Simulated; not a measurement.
# EuS2Rb, a composed functional: a self-consistent calculation at fixed positions

Program: an electronic-structure code (development build), plane waves with its own PAW datasets. The cell matches entry 4030795 of the Crystallography Open Database, at 1.017 times its volume per atom.

## Input

Lengths are in Å, energies in eV and positions fractional. Keys for the starting density, mixing and convergence are left out.

```yaml
crystal:
  lattice:
    - [2.07475473, 1.19785658, 7.67347485]
    - [-2.07475473, 1.19785658, 7.67347485]
    - [0.0, -2.39572321, 7.67347485]
  atoms:
    - { symbol: Eu, position: [0.5, 0.5, 0.5], spin: 7.0 }
    - { symbol: S, position: [0.2319, 0.2319, 0.2319], spin: 0.0 }
    - { symbol: S, position: [0.7681, 0.7681, 0.7681], spin: 0.0 }
    - { symbol: Rb, position: [0.0, 0.0, 0.0], spin: 0.0 }
kpoints:
  mp_grid: { grid: [5, 5, 5], shift: [0, 0, 0] }
magnetization:
  spin_polarized: true
scf:
  occupations: { method: fermi_dirac, width: 0.0217 }
hamiltonian:
  pseudopotentials: { kind: paw }
  xc: { preset: r2scan0, exx: 0.124 }
basis:
  ecutwfc: 500
```

## Result

- Free energy: -13875.6220 eV per cell, -3468.9055 eV per atom (its zero depends on the PAW datasets)
- Energy extrapolated to zero smearing: -13875.6220 eV per cell
- Valence electrons: 38
- k-points at the start of the run: 19
- Spin: collinear
- Total spin moment of the cell: about 6.0 μB

Electrons near each atom are the smooth valence density's integral over a sphere (radii in Å: Eu 1.40, S 1.32, Rb 1.40). The spheres may overlap, only waves up to 11 Å⁻¹ are summed, and the values aren't ionic charges. The spin moments are the program's own, from other spheres that don't overlap.

| Atom | Electrons | Spin moment, μB |
|---|---|---|
| Eu 1 | 14.58 | 6.19 |
| S 2 | 5.38 | -0.12 |
| S 3 | 5.38 | -0.12 |
| Rb 4 | 7.48 | -0.01 |

Long-wave Fourier components of the smooth valence density, as its integral over the cell times exp(-iG·r), in electrons:

| h k l | d, Å | Re | Im |
|---|---|---|---|
| 1 1 1 | 7.673 | -11.1 | 0.00 |
| 2 2 2 | 3.837 | 10.9 | 0.00 |
| 0 1 0 | 3.551 | -5.00 | 0.00 |
| 1 0 0 | 3.551 | -5.00 | 0.00 |
| 0 0 1 | 3.551 | -5.00 | 0.00 |
| 0 1 1 | 3.430 | 9.03 | 0.00 |
| 1 0 1 | 3.430 | 9.03 | 0.00 |
| 1 1 0 | 3.430 | 9.03 | 0.00 |
| 1 2 1 | 3.048 | 19.0 | 0.00 |
| 2 1 1 | 3.048 | 19.0 | 0.00 |
| 1 1 2 | 3.048 | 19.0 | 0.00 |
| 1 2 2 | 2.833 | -2.60 | 0.00 |
| 2 2 1 | 2.833 | -2.60 | 0.00 |
| 2 1 2 | 2.833 | -2.60 | 0.00 |

This state isn't known to be the ground state.
